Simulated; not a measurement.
# Tl6In2, a composed functional: a self-consistent calculation at fixed positions

Program: an electronic-structure code (development build), plane waves with its own PAW datasets. The cell is a known structure type with other elements put in, at an estimated volume, with no exact symmetry. It was generated, and needn't be a real material.

## Input

Lengths are in Å, energies in eV and positions fractional. Keys for the starting density, mixing and convergence are left out.

```yaml
crystal:
  lattice:
    - [6.81225235, -0.1053243, 0.05713989]
    - [-0.0843616, 5.23664487, -0.07006132]
    - [0.04963651, -0.07598414, 5.68823054]
  atoms:
    - { symbol: Tl, position: [0.00201, 0.237661, 0.684094] }
    - { symbol: Tl, position: [0.501836, 0.271801, 0.669665] }
    - { symbol: Tl, position: [0.500574, 0.755452, 0.344423] }
    - { symbol: Tl, position: [0.990848, 0.767607, 0.344155] }
    - { symbol: Tl, position: [0.243715, 0.731842, 0.818583] }
    - { symbol: Tl, position: [0.754404, 0.282156, 0.156238] }
    - { symbol: In, position: [0.241368, 0.241528, 0.171558] }
    - { symbol: In, position: [0.761973, 0.754206, 0.846713] }
kpoints:
  mp_grid: { grid: [3, 4, 3], shift: [0.5, 0.5, 0.0] }
magnetization:
  spin_polarized: false
scf:
  occupations: { method: fermi_dirac }
  lower_state_search: "off"
hamiltonian:
  pseudopotentials: { kind: paw }
  xc: { exchange: rpw86, correlation: lyp }
basis:
  ecutwfc: 420
```

## Result

- Free energy: -80353.1821 eV per cell, -10044.1478 eV per atom (its zero depends on the PAW datasets)
- Energy extrapolated to zero smearing: -80353.1317 eV per cell
- Valence electrons: 104
- k-points at the start of the run: 18
- Spin: not polarised

Electrons near each atom are the smooth valence density's integral over a sphere (radii in Å: Tl 1.40, In 1.40). The spheres may overlap, only waves up to 11 Å⁻¹ are summed, and the values aren't ionic charges.

| Atom | Electrons |
|---|---|
| Tl 1 | 11.39 |
| Tl 2 | 11.36 |
| Tl 3 | 11.36 |
| Tl 4 | 11.37 |
| Tl 5 | 11.37 |
| Tl 6 | 11.38 |
| In 7 | 11.47 |
| In 8 | 11.51 |

Long-wave Fourier components of the smooth valence density, as its integral over the cell times exp(-iG·r), in electrons:

| h k l | d, Å | Re | Im |
|---|---|---|---|
| 1 0 0 | 6.809 | 2.20 | 0.67 |
| 0 0 1 | 5.686 | 0.41 | 1.56 |
| 0 1 0 | 5.233 | -1.50 | 0.21 |
| 1 0 1 | 4.400 | 2.00 | 2.56 |
| 1 0 -1 | 4.330 | 1.53 | 1.27 |
| 1 -1 0 | 4.213 | 4.16 | -1.20 |
| 1 1 0 | 4.088 | 0.97 | -0.81 |
| 0 1 -1 | 3.902 | -0.78 | -1.10 |
| 0 1 1 | 3.801 | -2.04 | -3.32 |
| 1 -1 1 | 3.437 | -1.76 | -0.77 |
| 2 0 0 | 3.405 | -0.97 | 0.62 |
| 1 1 -1 | 3.336 | 1.57 | -3.50 |
| 1 -1 -1 | 3.336 | 1.41 | 0.37 |
| 1 1 1 | 3.303 | -5.62 | 1.50 |

This state isn't known to be the ground state.
